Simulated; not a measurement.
# OsGa6Gd2, a composed functional: a self-consistent calculation at fixed positions

Program: an electronic-structure code (development build), plane waves with its own PAW datasets. The cell is a known structure type with other elements put in, then strained and with its atoms displaced. It was generated, and needn't be a real material.

## Input

Lengths are in Å, energies in eV and positions fractional. Keys for the starting density, mixing and convergence are left out.

```yaml
crystal:
  lattice:
    - [-0.042643, 4.422353, 4.351759]
    - [4.3481, 0.042206, 4.266909]
    - [4.400109, 4.389512, -0.009803]
  atoms:
    - { symbol: Os, position: [0.487741, 0.538667, 0.49481] }
    - { symbol: Ga, position: [0.757085, 0.232941, 0.218994] }
    - { symbol: Ga, position: [0.22196, 0.772169, 0.203264] }
    - { symbol: Ga, position: [0.229866, 0.773264, 0.793186] }
    - { symbol: Ga, position: [0.771066, 0.254235, 0.746351] }
    - { symbol: Ga, position: [0.227253, 0.235407, 0.750939] }
    - { symbol: Ga, position: [0.782192, 0.847133, 0.160039] }
    - { symbol: Gd, position: [0.246865, 0.262156, 0.248002] }
    - { symbol: Gd, position: [0.775186, 0.777857, 0.719072] }
kpoints:
  mp_grid: { grid: [4, 4, 4], shift: [0.5, 0.5, 0.5] }
magnetization:
  spin_polarized: false
scf:
  occupations: { method: cold, width: 0.058 }
hamiltonian:
  pseudopotentials: { kind: paw }
  xc: { exchange: r2scan, correlation: pbe }
basis:
  ecutwfc: 500
```

## Result

- Free energy: -52811.9007 eV per cell, -5867.9890 eV per atom (its zero depends on the PAW datasets)
- Energy extrapolated to zero smearing: -52811.9009 eV per cell
- Valence electrons: 130
- k-points at the start of the run: 32
- Spin: not polarised

Electrons near each atom are the smooth valence density's integral over a sphere (radii in Å: Os 1.40, Ga 1.40, Gd 1.40). The spheres may overlap, only waves up to 11 Å⁻¹ are summed, and the values aren't ionic charges.

| Atom | Electrons |
|---|---|
| Os 1 | 15.06 |
| Ga 2 | 12.19 |
| Ga 3 | 12.29 |
| Ga 4 | 12.44 |
| Ga 5 | 12.34 |
| Ga 6 | 12.19 |
| Ga 7 | 12.35 |
| Gd 8 | 15.90 |
| Gd 9 | 15.95 |

Long-wave Fourier components of the smooth valence density, as its integral over the cell times exp(-iG·r), in electrons:

| h k l | d, Å | Re | Im |
|---|---|---|---|
| 1 0 0 | 5.102 | -1.26 | -1.14 |
| 0 0 1 | 5.050 | -1.41 | 1.32 |
| 1 1 1 | 5.035 | 2.25 | 2.23 |
| 0 1 0 | 4.970 | 0.33 | 0.83 |
| 0 1 1 | 4.395 | 7.61 | 1.23 |
| 1 0 1 | 4.384 | 6.77 | 2.08 |
| 1 1 0 | 4.313 | 10.7 | 7.61 |
| 1 0 -1 | 3.112 | 15.4 | -2.09 |
| 1 1 2 | 3.108 | 16.0 | 0.74 |
| 2 1 1 | 3.102 | 14.8 | -4.95 |
| 1 -1 0 | 3.100 | 12.1 | 5.37 |
| 0 1 -1 | 3.048 | 17.5 | 4.97 |
| 1 2 1 | 3.045 | 15.8 | -3.07 |
| 1 -1 -1 | 2.663 | -14.3 | -3.01 |

This state isn't known to be the ground state.
